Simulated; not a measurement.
# Li2Se, a composed functional: a self-consistent calculation at fixed positions

Program: an electronic-structure code (development build), plane waves with its own PAW datasets. The cell matches entry 9009061 of the Crystallography Open Database, at 0.982 times its volume per atom.

## Input

Lengths are in Å, energies in eV and positions fractional. Keys for the starting density, mixing and convergence are left out.

```yaml
crystal:
  lattice:
    - [0.0, 2.98481206, 2.98481206]
    - [2.98481206, 0.0, 2.98481206]
    - [2.98481206, 2.98481206, 0.0]
  atoms:
    - { symbol: Li, position: [0.25, 0.25, 0.25] }
    - { symbol: Li, position: [0.75, 0.75, 0.75] }
    - { symbol: Se, position: [0.0, 0.0, 0.0] }
kpoints:
  mp_grid: { grid: [5, 5, 5], shift: [0.0, 0.0, 0.0] }
magnetization:
  spin_polarized: false
scf:
  occupations: { method: fermi_dirac }
  lower_state_search: "off"
hamiltonian:
  pseudopotentials: { kind: paw }
  xc:
    exchange: { pbe: { weight: 1.0, kappa: 0.813, mu: 0.1897 } }
    correlation: lda
basis:
  ecutwfc: 420
```

## Result

- Free energy: -5909.4760 eV per cell, -1969.8253 eV per atom (its zero depends on the PAW datasets)
- Energy extrapolated to zero smearing: -5909.4760 eV per cell
- Valence electrons: 22
- k-points at the start of the run: 10
- Spin: not polarised

Electrons near each atom are the smooth valence density's integral over a sphere (radii in Å: Li 1.40, Se 1.40). The spheres may overlap, only waves up to 11 Å⁻¹ are summed, and the values aren't ionic charges.

| Atom | Electrons |
|---|---|
| Li 1 | 2.81 |
| Li 2 | 2.81 |
| Se 3 | 15.26 |

Long-wave Fourier components of the smooth valence density, as its integral over the cell times exp(-iG·r), in electrons:

| h k l | d, Å | Re | Im |
|---|---|---|---|
| 0 0 1 | 3.447 | 12.0 | 0.00 |
| 0 1 0 | 3.447 | 12.0 | 0.00 |
| 1 0 0 | 3.447 | 12.0 | 0.00 |
| 1 1 1 | 3.447 | 12.0 | 0.00 |
| 0 1 1 | 2.985 | 7.25 | 0.00 |
| 1 0 1 | 2.985 | 7.25 | 0.00 |
| 1 1 0 | 2.985 | 7.25 | 0.00 |
| 0 1 -1 | 2.111 | 11.2 | 0.00 |
| 1 0 -1 | 2.111 | 11.2 | 0.00 |
| 1 1 2 | 2.111 | 11.2 | 0.00 |
| 1 2 1 | 2.111 | 11.2 | 0.00 |
| 1 -1 0 | 2.111 | 11.2 | 0.00 |
| 2 1 1 | 2.111 | 11.2 | 0.00 |
| 0 1 2 | 1.800 | 6.88 | 0.00 |

This state isn't known to be the ground state.
